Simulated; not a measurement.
# As4Ca2Zn4, r2SCAN: a self-consistent calculation at fixed positions

Program: an electronic-structure code (development build), plane waves with its own PAW datasets. The cell is a slab in vacuum. It was generated, and needn't be a real material.

## Input

Lengths are in Å, energies in eV and positions fractional. Keys for the starting density, mixing and convergence are left out.

```yaml
crystal:
  lattice:
    - [6.951292, 0.0, 0.0]
    - [0.076891, -4.034359, 0.0]
    - [0.0, 0.0, 23.3957938]
  atoms:
    - { symbol: As, position: [0.256957, 0.562141, 0.36331317] }
    - { symbol: As, position: [0.272064, 0.146557, 0.52234625] }
    - { symbol: As, position: [0.714334, 0.101225, 0.40717246] }
    - { symbol: As, position: [0.733455, 0.684399, 0.57408541] }
    - { symbol: Ca, position: [0.979487, 0.563218, 0.47533501] }
    - { symbol: Ca, position: [0.008705, 0.198158, 0.63668683] }
    - { symbol: Zn, position: [0.655589, 0.583409, 0.37352375] }
    - { symbol: Zn, position: [0.619217, 0.166456, 0.5174461] }
    - { symbol: Zn, position: [0.36216, 0.110958, 0.41460016] }
    - { symbol: Zn, position: [0.383438, 0.658574, 0.56744903] }
kpoints:
  mp_grid: { grid: [3, 5, 1], shift: [0.5, 0.0, 0.0] }
magnetization:
  spin_polarized: false
scf:
  occupations: { method: fermi_dirac, width: 0.0366 }
  lower_state_search: "off"
hamiltonian:
  pseudopotentials: { kind: paw }
  xc: r2scan
efield:
  axis: 3
  dipole_correction: true
basis:
  ecutwfc: 500
```

## Result

- Free energy: -36406.3568 eV per cell, -3640.6357 eV per atom (its zero depends on the PAW datasets)
- Energy extrapolated to zero smearing: -36406.3409 eV per cell
- Valence electrons: 128
- k-points at the start of the run: 8
- Spin: not polarised

Electrons near each atom are the smooth valence density's integral over a sphere (radii in Å: As 1.40, Ca 1.40, Zn 1.40). The spheres may overlap, only waves up to 11 Å⁻¹ are summed, and the values aren't ionic charges.

| Atom | Electrons |
|---|---|
| As 1 | 13.96 |
| As 2 | 14.34 |
| As 3 | 14.47 |
| As 4 | 14.21 |
| Ca 5 | 8.42 |
| Ca 6 | 8.26 |
| Zn 7 | 11.52 |
| Zn 8 | 11.33 |
| Zn 9 | 11.42 |
| Zn 10 | 11.35 |

Long-wave Fourier components of the smooth valence density, as its integral over the cell times exp(-iG·r), in electrons:

| h k l | d, Å | Re | Im |
|---|---|---|---|
| 0 0 1 | 23.396 | -108 | -13.2 |
| 0 0 2 | 11.698 | 58.3 | 16.2 |
| 0 0 3 | 7.799 | -6.78 | -5.43 |
| 1 0 0 | 6.950 | -19.6 | 1.12 |
| 1 0 1 | 6.662 | 15.6 | 8.30 |
| 1 0 -1 | 6.662 | 20.5 | -11.6 |
| 1 0 2 | 5.975 | -11.1 | -9.75 |
| 1 0 -2 | 5.975 | -15.4 | 13.4 |
| 0 0 4 | 5.849 | -23.9 | -13.8 |
| 1 0 3 | 5.189 | 6.42 | 3.47 |
| 1 0 -3 | 5.189 | 4.38 | -1.90 |
| 0 0 5 | 4.679 | 26.9 | 30.9 |
| 1 0 4 | 4.475 | -0.83 | 5.14 |
| 1 0 -4 | 4.475 | 8.23 | -18.1 |

This state isn't known to be the ground state.
